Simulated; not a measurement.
# Co2CrGa, r2SCAN: a self-consistent calculation at fixed positions

Program: an electronic-structure code (development build), plane waves with its own PAW datasets. The cell is strained, with displaced atoms. It was generated, and needn't be a real material.

## Input

Lengths are in Å, energies in eV and positions fractional. Keys for the starting density, mixing and convergence are left out.

```yaml
crystal:
  lattice:
    - [0.01735, 3.023559, 2.979497]
    - [2.944508, 0.048929, 2.947918]
    - [2.987829, 3.035302, 0.005607]
  atoms:
    - { symbol: Co, position: [0.264735, 0.239645, 0.245695], spin: 3.0 }
    - { symbol: Co, position: [0.756857, 0.755404, 0.738741], spin: -3.0 }
    - { symbol: Cr, position: [0.001837, 0.013021, 0.994033], spin: -3.0 }
    - { symbol: Ga, position: [0.47855, 0.49577, 0.518734] }
kpoints:
  mp_grid: { grid: [5, 5, 5], shift: [0.0, 0.0, 0.0] }
magnetization:
  spin_polarized: true
scf:
  occupations: { method: fermi_dirac, width: 0.0202 }
hamiltonian:
  pseudopotentials: { kind: paw }
  xc: r2scan
basis:
  ecutwfc: 500
```

## Result

- Free energy: -17435.7414 eV per cell, -4358.9354 eV per atom (its zero depends on the PAW datasets)
- Energy extrapolated to zero smearing: -17435.7385 eV per cell
- Valence electrons: 61
- k-points at the start of the run: 63
- Spin: collinear
- Total spin moment of the cell: about -3.5 μB

Electrons near each atom are the smooth valence density's integral over a sphere (radii in Å: Co 1.39, Cr 1.40, Ga 1.40). The spheres may overlap, only waves up to 11 Å⁻¹ are summed, and the values aren't ionic charges. The spin moments are the program's own, from other spheres that don't overlap.

| Atom | Electrons | Spin moment, μB |
|---|---|---|
| Co 1 | 16.78 | -0.92 |
| Co 2 | 16.79 | -0.85 |
| Cr 3 | 13.44 | -2.07 |
| Ga 4 | 12.40 | 0.07 |

Long-wave Fourier components of the smooth valence density, as the integral over the cell of the density times exp(-iG·r), in electrons:

| h k l | d, Å | Re | Im |
|---|---|---|---|
| 1 1 1 | 3.461 | 0.35 | -1.00 |
| 0 0 1 | 3.453 | -0.10 | 1.51 |
| 1 0 0 | 3.435 | -0.15 | -1.38 |
| 0 1 0 | 3.387 | 1.72 | -1.07 |
| 1 0 1 | 3.004 | -6.76 | 0.89 |
| 1 1 0 | 2.961 | -6.87 | 1.91 |
| 0 1 1 | 2.957 | -6.74 | -2.87 |
| 1 1 2 | 2.129 | 34.3 | 0.25 |
| 2 1 1 | 2.122 | 34.1 | -0.62 |
| 1 0 -1 | 2.102 | 33.6 | -0.86 |
| 0 1 -1 | 2.096 | 33.7 | -0.45 |
| 1 -1 0 | 2.086 | 33.6 | -0.39 |
| 1 2 1 | 2.083 | 33.6 | -0.20 |
| 2 1 2 | 1.822 | -1.28 | -0.55 |

A later search on this cell and these settings reached a state 2.4 meV per atom lower, so the state above isn't the ground state.
